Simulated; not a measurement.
# K3AlF6, PBE: a self-consistent calculation at fixed positions

Program: an electronic-structure code (development build), plane waves with its own PAW datasets. The cell is a known structure type with other elements put in, then strained and with its atoms displaced. It was generated, and needn't be a real material.

## Input

Lengths are in Å, energies in eV and positions fractional. Keys for the starting density, mixing and convergence are left out.

```yaml
crystal:
  lattice:
    - [-0.117082, 4.262632, 4.158058]
    - [4.205039, -0.123049, 4.164025]
    - [4.198435, 4.261995, -0.116445]
  atoms:
    - { symbol: K, position: [0.247608, 0.223704, 0.263907] }
    - { symbol: K, position: [0.746153, 0.735053, 0.763667] }
    - { symbol: K, position: [0.495796, 0.479755, 0.517876] }
    - { symbol: Al, position: [0.981557, 0.993368, 0.031456] }
    - { symbol: F, position: [0.80749, 0.191939, 0.216333] }
    - { symbol: F, position: [0.212908, 0.753442, 0.228719] }
    - { symbol: F, position: [0.198592, 0.775895, 0.770376] }
    - { symbol: F, position: [0.775346, 0.234308, 0.795618] }
    - { symbol: F, position: [0.204472, 0.217763, 0.803878] }
    - { symbol: F, position: [0.807839, 0.747728, 0.178505] }
kpoints:
  mp_grid: { grid: [4, 4, 4], shift: [0.0, 0.5, 0.5] }
magnetization:
  spin_polarized: false
scf:
  occupations: { method: cold, width: 0.1236 }
  lower_state_search: "off"
hamiltonian:
  pseudopotentials: { kind: paw }
  xc: pbe
basis:
  ecutwfc: 420
```

## Result

- Free energy: -10015.0536 eV per cell, -1001.5054 eV per atom (its zero depends on the PAW datasets)
- Energy extrapolated to zero smearing: -10015.0536 eV per cell
- Valence electrons: 72
- k-points at the start of the run: 32
- Spin: not polarised

Electrons near each atom are the smooth valence density's integral over a sphere (radii in Å: K 1.40, Al 1.40, F 0.96). The spheres may overlap, only waves up to 11 Å⁻¹ are summed, and the values aren't ionic charges.

| Atom | Electrons |
|---|---|
| K 1 | 7.80 |
| K 2 | 7.81 |
| K 3 | 8.01 |
| Al 4 | 4.46 |
| F 5 | 6.82 |
| F 6 | 6.74 |
| F 7 | 6.72 |
| F 8 | 6.74 |
| F 9 | 6.75 |
| F 10 | 6.76 |

Long-wave Fourier components of the smooth valence density, as the integral over the cell of the density times exp(-iG·r), in electrons:

| h k l | d, Å | Re | Im |
|---|---|---|---|
| 0 1 0 | 4.976 | 0.31 | -0.22 |
| 0 0 1 | 4.970 | 4.36 | 0.78 |
| 1 0 0 | 4.969 | 5.45 | -0.24 |
| 1 1 1 | 4.790 | -0.11 | -0.12 |
| 1 0 1 | 4.321 | 8.22 | 1.19 |
| 0 1 1 | 4.258 | 7.81 | -0.76 |
| 1 1 0 | 4.217 | 8.32 | 0.41 |
| 1 -1 0 | 3.078 | 6.65 | -2.10 |
| 0 1 -1 | 3.063 | 6.01 | 2.43 |
| 1 0 -1 | 3.037 | 8.64 | 4.59 |
| 1 1 2 | 2.989 | 5.74 | 0.11 |
| 2 1 1 | 2.975 | 6.27 | 1.07 |
| 1 2 1 | 2.957 | 4.93 | -1.72 |
| 1 -1 1 | 2.633 | -3.15 | 0.88 |

This state isn't known to be the ground state.
